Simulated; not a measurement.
# Ge2Cd2As4, PBE: a self-consistent calculation at fixed positions

Program: an electronic-structure code (development build), plane waves with its own PAW datasets. The cell is a known structure type with other elements put in, then strained and with its atoms displaced. It was generated, and needn't be a real material.

## Input

Lengths are in Å, energies in eV and positions fractional. Keys for the starting density, mixing and convergence are left out.

```yaml
crystal:
  lattice:
    - [-0.183588, 5.912002, 0.070196]
    - [5.590173, -0.183588, -0.093173]
    - [2.790693, 2.79836, -5.692834]
  atoms:
    - { symbol: Ge, position: [0.470054, 0.493045, 0.991277] }
    - { symbol: Ge, position: [0.265189, 0.744545, 0.503811] }
    - { symbol: Cd, position: [0.011594, 0.006278, 0.977531] }
    - { symbol: Cd, position: [0.748429, 0.280621, 0.494707] }
    - { symbol: As, position: [0.388817, 0.437226, 0.740049] }
    - { symbol: As, position: [0.614059, 0.13926, 0.223] }
    - { symbol: As, position: [0.868145, 0.846333, 0.743202] }
    - { symbol: As, position: [0.156346, 0.601109, 0.252322] }
kpoints:
  mp_grid: { grid: [4, 4, 3], shift: [0.0, 0.5, 0.0] }
magnetization:
  spin_polarized: false
scf:
  occupations: { method: fermi_dirac, width: 0.0581 }
  lower_state_search: "off"
hamiltonian:
  pseudopotentials: { kind: paw }
  xc: pbe
basis:
  ecutwfc: 420
```

## Result

- Free energy: -44522.3097 eV per cell, -5565.2887 eV per atom (its zero depends on the PAW datasets)
- Energy extrapolated to zero smearing: -44522.3097 eV per cell
- Valence electrons: 128
- k-points at the start of the run: 24
- Spin: not polarised

Electrons near each atom are the smooth valence density's integral over a sphere (radii in Å: Ge 1.40, Cd 1.40, As 1.40). The spheres may overlap, only waves up to 11 Å⁻¹ are summed, and the values aren't ionic charges.

| Atom | Electrons |
|---|---|
| Ge 1 | 13.42 |
| Ge 2 | 13.16 |
| Cd 3 | 18.85 |
| Cd 4 | 18.91 |
| As 5 | 14.62 |
| As 6 | 14.15 |
| As 7 | 14.17 |
| As 8 | 14.28 |

Long-wave Fourier components of the smooth valence density, as its integral over the cell times exp(-iG·r), in electrons:

| h k l | d, Å | Re | Im |
|---|---|---|---|
| 0 0 1 | 5.678 | 0.48 | 2.99 |
| 1 0 0 | 5.284 | 0.35 | 0.72 |
| 1 0 1 | 5.190 | 2.57 | -3.98 |
| 0 1 1 | 5.070 | 2.22 | 1.31 |
| 0 1 0 | 4.948 | -5.08 | -2.65 |
| 1 -1 0 | 4.189 | 0.54 | 3.44 |
| 1 1 1 | 3.932 | 1.00 | 9.44 |
| 1 -1 -1 | 3.435 | 46.3 | -43.0 |
| 1 -1 1 | 3.310 | 45.6 | 46.2 |
| 1 1 2 | 3.244 | 49.5 | -37.6 |
| 1 1 0 | 3.222 | 50.8 | 38.3 |
| 1 0 -1 | 3.219 | 5.93 | -8.10 |
| 0 1 2 | 3.179 | 5.36 | -7.06 |
| 1 0 2 | 3.155 | 6.58 | 8.52 |

This state isn't known to be the ground state.
